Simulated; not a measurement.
# Au4Pb2P4, a composed functional: a self-consistent calculation at fixed positions

Program: an electronic-structure code (development build), plane waves with its own PAW datasets. The cell is strained, with displaced atoms. It was generated, and needn't be a real material.

## Input

Lengths are in Å, energies in eV and positions fractional. Keys for the starting density, mixing and convergence are left out.

```yaml
crystal:
  lattice:
    - [3.158236, 0.001795, -0.002271]
    - [1.575965, -5.516441, -0.026836]
    - [0.007872, -0.05071, -11.49482]
  atoms:
    - { symbol: Au, position: [0.339406, 0.560244, 0.745719] }
    - { symbol: Au, position: [0.812409, 0.433415, 0.281882] }
    - { symbol: Au, position: [0.916823, 0.997832, 0.980224] }
    - { symbol: Au, position: [0.033797, 0.964918, 0.474246] }
    - { symbol: Pb, position: [0.408356, 0.066486, 0.754064] }
    - { symbol: Pb, position: [0.486592, 0.018964, 0.240249] }
    - { symbol: P, position: [0.194698, 0.622446, 0.98369] }
    - { symbol: P, position: [0.754174, 0.388272, 0.440999] }
    - { symbol: P, position: [0.936702, 0.355923, 0.043765] }
    - { symbol: P, position: [0.176881, 0.599661, 0.526935] }
kpoints:
  mp_grid: { grid: [4, 2, 1], shift: [0, 0, 0] }
magnetization:
  spin_polarized: false
scf:
  occupations: { method: fermi_dirac }
hamiltonian:
  pseudopotentials: { kind: paw }
  xc: { preset: r2scan0, exx: 0.199 }
basis:
  ecutwfc: 500
```

## Result

The hybrid ran on the mesh above. Its free energy and density were then corrected to a 6×3×2 mesh, by adding the change that an r2SCAN run showed between the two meshes.

- Free energy: -79513.2877 eV per cell, -7951.3288 eV per atom (its zero depends on the PAW datasets)
- Valence electrons: 124
- k-points at the start of the run: 6
- Spin: not polarised

Electrons near each atom are the smooth valence density's integral over a sphere (radii in Å: Au 1.40, Pb 1.40, P 1.39). The spheres may overlap, only waves up to 11 Å⁻¹ are summed, and the values aren't ionic charges.

| Atom | Electrons |
|---|---|
| Au 1 | 17.84 |
| Au 2 | 18.47 |
| Au 3 | 18.35 |
| Au 4 | 18.21 |
| Pb 5 | 12.00 |
| Pb 6 | 12.04 |
| P 7 | 5.23 |
| P 8 | 6.50 |
| P 9 | 5.05 |
| P 10 | 5.31 |

Long-wave Fourier components of the smooth valence density, as its integral over the cell times exp(-iG·r), in electrons:

| h k l | d, Å | Re | Im |
|---|---|---|---|
| 0 0 1 | 11.495 | -2.70 | -1.94 |
| 0 0 2 | 5.747 | -9.73 | 14.1 |
| 0 1 0 | 5.517 | 12.9 | -3.21 |
| 0 1 1 | 4.992 | -5.25 | -3.55 |
| 0 1 -1 | 4.956 | 15.8 | -1.24 |
| 0 1 2 | 3.998 | 29.0 | 11.0 |
| 0 1 -2 | 3.962 | 25.4 | 5.77 |
| 0 0 3 | 3.832 | 8.14 | -6.31 |
| 0 1 3 | 3.160 | -4.13 | -1.82 |
| 0 1 -3 | 3.134 | -13.0 | -6.99 |
| 1 0 0 | 3.037 | 9.31 | -1.25 |
| 1 1 0 | 3.035 | 18.7 | 0.69 |
| 1 1 1 | 2.938 | -22.2 | 15.7 |
| 1 0 -1 | 2.937 | -24.8 | 15.2 |

This state isn't known to be the ground state.
